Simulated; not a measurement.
# F2O2KFe, HSE06: a self-consistent calculation at fixed positions

Program: an electronic-structure code (development build), plane waves with its own PAW datasets. The cell is a known structure type with other elements put in, at an estimated volume. It was generated, and needn't be a real material.

## Input

Lengths are in Å, energies in eV and positions fractional. Keys for the starting density, mixing and convergence are left out.

```yaml
crystal:
  lattice:
    - [1.22776, -3.750781, 0.0]
    - [0.0, 2.076333, -3.356279]
    - [5.115415, 3.750781, 0.0]
  atoms:
    - { symbol: F, position: [0.356, 0.644, 0.068], spin: 0.0 }
    - { symbol: F, position: [0.644, 0.356, 0.932], spin: 0.0 }
    - { symbol: O, position: [0.102, 0.898, 0.306], spin: 0.0 }
    - { symbol: O, position: [0.898, 0.102, 0.694], spin: 0.0 }
    - { symbol: K, position: [0.5, 0.5, 0.5], spin: 0.0 }
    - { symbol: Fe, position: [0.0, 0.0, 0.0], spin: 4.0 }
kpoints:
  mp_grid: { grid: [5, 5, 3], shift: [0, 0, 0] }
magnetization:
  spin_polarized: true
scf:
  occupations: { method: methfessel_paxton, width: 0.1804 }
hamiltonian:
  pseudopotentials: { kind: paw }
  xc: hse06
basis:
  ecutwfc: 420
```

## Result

- Free energy: -8765.2028 eV per cell, -1460.8671 eV per atom (its zero depends on the PAW datasets)
- Energy extrapolated to zero smearing: -8765.2028 eV per cell
- Valence electrons: 51
- k-points at the start of the run: 24
- Spin: collinear
- Total spin moment of the cell: about 3.0 μB

Electrons near each atom are the smooth valence density's integral over a sphere (radii in Å: F 0.96, O 0.95, K 1.40, Fe 1.40). The spheres may overlap, only waves up to 11 Å⁻¹ are summed, and the values aren't ionic charges. The spin moments are the program's own, from other spheres that don't overlap.

| Atom | Electrons | Spin moment, μB |
|---|---|---|
| F 1 | 6.72 | 0.10 |
| F 2 | 6.72 | 0.10 |
| O 3 | 5.49 | -0.59 |
| O 4 | 5.49 | -0.59 |
| K 5 | 7.97 | -0.02 |
| Fe 6 | 15.59 | 3.86 |

Long-wave Fourier components of the smooth valence density, as its integral over the cell times exp(-iG·r), in electrons:

| h k l | d, Å | Re | Im |
|---|---|---|---|
| 0 0 1 | 5.920 | 14.9 | 0.00 |
| 0 1 0 | 3.356 | 6.45 | 0.05 |
| 1 -1 -1 | 3.356 | 6.46 | -0.10 |
| 1 0 0 | 3.356 | 6.45 | -0.05 |
| 0 1 1 | 3.190 | 16.7 | -0.10 |
| 1 -1 0 | 3.190 | 16.7 | 0.20 |
| 1 0 -1 | 3.190 | 16.7 | 0.10 |
| 0 0 2 | 2.960 | 16.5 | 0.00 |
| 0 1 -1 | 2.708 | -1.13 | 0.07 |
| 1 -1 -2 | 2.708 | -1.14 | -0.14 |
| 1 0 1 | 2.708 | -1.13 | -0.07 |
| 1 -1 1 | 2.463 | 0.02 | -0.01 |
| 0 1 -2 | 2.037 | -4.11 | -0.08 |
| 1 0 2 | 2.037 | -4.11 | 0.08 |

This state isn't known to be the ground state. A hybrid can settle in a wrong state on a partly filled d or f shell, so these values are doubtful.
